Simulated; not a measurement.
# BiKF6, PBE: a self-consistent calculation at fixed positions

Program: an electronic-structure code (development build), plane waves with its own PAW datasets. The cell is a known structure type with other elements put in, at an estimated volume. It was generated, and needn't be a real material.

## Input

Lengths are in Å, energies in eV and positions fractional. Keys for the starting density, mixing and convergence are left out.

```yaml
crystal:
  lattice:
    - [3.770654, 2.176986, 2.571467]
    - [-3.770654, 2.176986, 2.571467]
    - [0.0, -4.353981, 2.571467]
  atoms:
    - { symbol: Bi, position: [0.0, 0.0, 0.0] }
    - { symbol: K, position: [0.5, 0.5, 0.5] }
    - { symbol: F, position: [0.716, 0.789, 0.103] }
    - { symbol: F, position: [0.103, 0.716, 0.789] }
    - { symbol: F, position: [0.789, 0.103, 0.716] }
    - { symbol: F, position: [0.284, 0.211, 0.897] }
    - { symbol: F, position: [0.897, 0.284, 0.211] }
    - { symbol: F, position: [0.211, 0.897, 0.284] }
kpoints:
  mp_grid: { grid: [4, 4, 4], shift: [0.5, 0.5, 0.5] }
magnetization:
  spin_polarized: false
scf:
  occupations: { method: fermi_dirac }
  lower_state_search: "off"
hamiltonian:
  pseudopotentials: { kind: paw }
  xc: pbe
basis:
  ecutwfc: 420
```

## Result

- Free energy: -18782.6595 eV per cell, -2347.8324 eV per atom (its zero depends on the PAW datasets)
- Energy extrapolated to zero smearing: -18782.6595 eV per cell
- Valence electrons: 66
- k-points at the start of the run: 12
- Spin: not polarised

Electrons near each atom are the smooth valence density's integral over a sphere (radii in Å: Bi 1.40, K 1.40, F 0.96). The spheres may overlap, only waves up to 11 Å⁻¹ are summed, and the values aren't ionic charges.

| Atom | Electrons |
|---|---|
| Bi 1 | 14.77 |
| K 2 | 7.78 |
| F 3 | 6.81 |
| F 4 | 6.81 |
| F 5 | 6.81 |
| F 6 | 6.81 |
| F 7 | 6.81 |
| F 8 | 6.81 |

Long-wave Fourier components of the smooth valence density, as the integral over the cell of the density times exp(-iG·r), in electrons:

| h k l | d, Å | Re | Im |
|---|---|---|---|
| 0 0 1 | 4.985 | 14.9 | 0.00 |
| 0 1 0 | 4.985 | 14.9 | 0.00 |
| 1 0 0 | 4.985 | 14.9 | 0.00 |
| 0 1 -1 | 3.771 | 12.3 | 0.00 |
| 1 0 -1 | 3.771 | 12.3 | 0.00 |
| 1 -1 0 | 3.771 | 12.3 | 0.00 |
| 0 1 1 | 3.321 | 16.3 | 0.00 |
| 1 0 1 | 3.321 | 16.3 | 0.00 |
| 1 1 0 | 3.321 | 16.3 | 0.00 |
| 1 -1 1 | 3.007 | 9.44 | 0.00 |
| 1 -1 -1 | 3.007 | 9.44 | 0.00 |
| 1 1 -1 | 3.007 | 9.44 | 0.00 |
| 1 1 1 | 2.571 | -21.1 | 0.00 |
| 0 0 2 | 2.492 | -4.35 | 0.00 |

This state isn't known to be the ground state.
